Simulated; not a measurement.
# Ni2S2C, a composed functional: a self-consistent calculation at fixed positions

Program: an electronic-structure code (development build), plane waves with its own PAW datasets. The cell is a known structure type with other elements put in, at an estimated volume. It was generated, and needn't be a real material.

## Input

Lengths are in Å, energies in eV and positions fractional. Keys for the starting density, mixing and convergence are left out.

```yaml
crystal:
  lattice:
    - [1.571416, 2.721765, 0.0]
    - [-1.571416, 2.721765, 0.0]
    - [0.0, -1.81451, 8.148257]
  atoms:
    - { symbol: Ni, position: [0.374, 0.374, 0.122], spin: 2.0 }
    - { symbol: Ni, position: [0.626, 0.626, 0.878], spin: -2.0 }
    - { symbol: S, position: [0.23, 0.23, 0.69] }
    - { symbol: S, position: [0.77, 0.77, 0.31] }
    - { symbol: C, position: [0.0, 0.0, 0.0] }
kpoints:
  mp_grid: { grid: [7, 7, 3], shift: [0, 0, 0] }
magnetization:
  spin_polarized: true
scf:
  occupations: { method: fermi_dirac }
hamiltonian:
  pseudopotentials: { kind: paw }
  xc:
    exchange: pbe
    correlation: pbe
    exx: { coeff: 0.28, omega: 0.311 }
basis:
  ecutwfc: 420
```

## Result

- Free energy: -13728.5858 eV per cell, -2745.7172 eV per atom (its zero depends on the PAW datasets)
- Energy extrapolated to zero smearing: -13728.5556 eV per cell
- Valence electrons: 52
- k-points at the start of the run: 44
- Spin: collinear
- Total spin moment of the cell: about 0.8 μB

Electrons near each atom are the smooth valence density's integral over a sphere (radii in Å: Ni 1.38, S 1.32, C 1.06). The spheres may overlap, only waves up to 11 Å⁻¹ are summed, and the values aren't ionic charges. The spin moments are the program's own, from other spheres that don't overlap.

| Atom | Electrons | Spin moment, μB |
|---|---|---|
| Ni 1 | 18.05 | 0.87 |
| Ni 2 | 18.05 | 0.87 |
| S 3 | 5.14 | -0.13 |
| S 4 | 5.14 | -0.13 |
| C 5 | 3.66 | -0.42 |

Long-wave Fourier components of the smooth valence density, as its integral over the cell times exp(-iG·r), in electrons:

| h k l | d, Å | Re | Im |
|---|---|---|---|
| 0 0 1 | 8.148 | 24.5 | 0.00 |
| 0 0 2 | 4.074 | -1.41 | 0.00 |
| 0 0 3 | 2.716 | -11.4 | 0.00 |
| 0 1 0 | 2.705 | -15.5 | 0.00 |
| 1 0 0 | 2.705 | -15.5 | 0.00 |
| 1 1 -1 | 2.705 | -15.5 | 0.00 |
| 0 1 -1 | 2.657 | -2.26 | 0.00 |
| 1 0 -1 | 2.657 | -2.26 | 0.00 |
| 1 1 0 | 2.657 | -2.26 | 0.00 |
| 0 1 1 | 2.486 | -19.7 | 0.00 |
| 1 0 1 | 2.486 | -19.7 | 0.00 |
| 1 1 -2 | 2.486 | -19.7 | 0.00 |
| 0 1 -2 | 2.378 | 19.6 | 0.00 |
| 1 0 -2 | 2.378 | 19.6 | 0.00 |

This state isn't known to be the ground state.
